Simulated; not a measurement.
# Ga2Si2Li2, PBE: a self-consistent calculation at fixed positions

Program: an electronic-structure code (development build), plane waves with its own PAW datasets. The cell is a known structure type with other elements put in, at an estimated volume. It was generated, and needn't be a real material.

## Input

Lengths are in Å, energies in eV and positions fractional. Keys for the starting density, mixing and convergence are left out.

```yaml
crystal:
  lattice:
    - [4.134827, 0.0, 0.0]
    - [-2.067413, 3.580869, 0.0]
    - [0.0, 0.0, 6.717732]
  atoms:
    - { symbol: Ga, position: [0.3333, 0.6667, 0.059] }
    - { symbol: Ga, position: [0.6666, 0.3333, 0.559] }
    - { symbol: Si, position: [0.3333, 0.6667, 0.444] }
    - { symbol: Si, position: [0.6666, 0.3333, 0.944] }
    - { symbol: Li, position: [0.0, 0.0, 0.247] }
    - { symbol: Li, position: [0.0, 0.0, 0.747] }
kpoints:
  mp_grid: { grid: [5, 5, 3], shift: [0.0, 0.0, 0.5] }
magnetization:
  spin_polarized: false
scf:
  occupations: { method: fermi_dirac }
  lower_state_search: "off"
hamiltonian:
  pseudopotentials: { kind: paw }
  xc: pbe
basis:
  ecutwfc: 420
```

## Result

- Free energy: -9248.2083 eV per cell, -1541.3680 eV per atom (its zero depends on the PAW datasets)
- Energy extrapolated to zero smearing: -9248.1970 eV per cell
- Valence electrons: 40
- k-points at the start of the run: 24
- Spin: not polarised

Electrons near each atom are the smooth valence density's integral over a sphere (radii in Å: Ga 1.40, Si 1.40, Li 1.40). The spheres may overlap, only waves up to 11 Å⁻¹ are summed, and the values aren't ionic charges.

| Atom | Electrons |
|---|---|
| Ga 1 | 12.22 |
| Ga 2 | 12.22 |
| Si 3 | 3.39 |
| Si 4 | 3.39 |
| Li 5 | 2.75 |
| Li 6 | 2.75 |

Long-wave Fourier components of the smooth valence density, as the integral over the cell of the density times exp(-iG·r), in electrons:

| h k l | d, Å | Re | Im |
|---|---|---|---|
| 0 1 0 | 3.581 | -7.58 | 0.00 |
| 1 0 0 | 3.581 | -7.59 | 0.00 |
| 1 -1 0 | 3.581 | -7.59 | 0.00 |
| 0 0 2 | 3.359 | 12.5 | -11.3 |
| 0 1 1 | 3.160 | 6.64 | 13.0 |
| 0 1 -1 | 3.160 | -6.64 | 13.0 |
| 1 0 1 | 3.160 | -6.64 | -13.0 |
| 1 0 -1 | 3.160 | 6.64 | -13.0 |
| 1 -1 1 | 3.160 | 6.64 | 13.0 |
| 1 -1 -1 | 3.160 | -6.64 | 13.0 |
| 0 1 2 | 2.450 | -9.51 | 4.99 |
| 0 1 -2 | 2.450 | -9.51 | -4.99 |
| 1 0 2 | 2.450 | -9.51 | 4.99 |
| 1 0 -2 | 2.450 | -9.51 | -4.99 |

This state isn't known to be the ground state.
